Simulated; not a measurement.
# HfO2, a composed functional: a self-consistent calculation at fixed positions

Program: an electronic-structure code (development build), plane waves with its own PAW datasets. The cell matches entry 9009016 of the Crystallography Open Database, at 1.044 times its volume per atom.

## Input

Lengths are in Å, energies in eV and positions fractional. Keys for the starting density, mixing and convergence are left out.

```yaml
crystal:
  lattice:
    - [0.0, 2.594626, 2.594626]
    - [2.594626, 0.0, 2.594626]
    - [2.594626, 2.594626, 0.0]
  atoms:
    - { symbol: Hf, position: [0.0, 0.0, 0.0] }
    - { symbol: O, position: [0.25, 0.25, 0.25] }
    - { symbol: O, position: [0.75, 0.75, 0.75] }
kpoints:
  mp_grid: { grid: [4, 4, 4], shift: [0, 0, 0] }
magnetization:
  spin_polarized: false
scf:
  occupations: { method: fermi_dirac }
hamiltonian:
  pseudopotentials: { kind: paw }
  xc:
    exchange: pbe
    correlation: pbe
    exx: { coeff: 0.254, omega: 0.169 }
basis:
  ecutwfc: 420
```

## Result

The hybrid ran on the mesh above. Its free energy and density were then corrected to a 6×6×6 mesh, by adding the change that a PBE run showed between the two meshes.

- Free energy: -16861.4989 eV per cell, -5620.4996 eV per atom (its zero depends on the PAW datasets)
- Valence electrons: 38
- k-points at the start of the run: 8
- Spin: not polarised

Electrons near each atom are the smooth valence density's integral over a sphere (radii in Å: Hf 1.40, O 0.95). The spheres may overlap, only waves up to 11 Å⁻¹ are summed, and the values aren't ionic charges.

| Atom | Electrons |
|---|---|
| Hf 1 | 23.82 |
| O 2 | 5.80 |
| O 3 | 5.80 |

Long-wave Fourier components of the smooth valence density, as its integral over the cell times exp(-iG·r), in electrons:

| h k l | d, Å | Re | Im |
|---|---|---|---|
| 0 0 1 | 2.996 | 17.3 | 0.00 |
| 0 1 0 | 2.996 | 17.3 | 0.00 |
| 1 0 0 | 2.996 | 17.3 | 0.00 |
| 1 1 1 | 2.996 | 17.3 | 0.00 |
| 0 1 1 | 2.595 | 7.34 | 0.00 |
| 1 0 1 | 2.595 | 7.34 | 0.00 |
| 1 1 0 | 2.595 | 7.34 | 0.00 |
| 1 2 1 | 1.835 | 16.3 | 0.00 |
| 2 1 1 | 1.835 | 16.3 | 0.00 |
| 0 1 -1 | 1.835 | 16.3 | 0.00 |
| 1 0 -1 | 1.835 | 16.3 | 0.00 |
| 1 1 2 | 1.835 | 16.3 | 0.00 |
| 1 -1 0 | 1.835 | 16.3 | 0.00 |
| 0 1 2 | 1.565 | 8.48 | 0.00 |

This state isn't known to be the ground state.
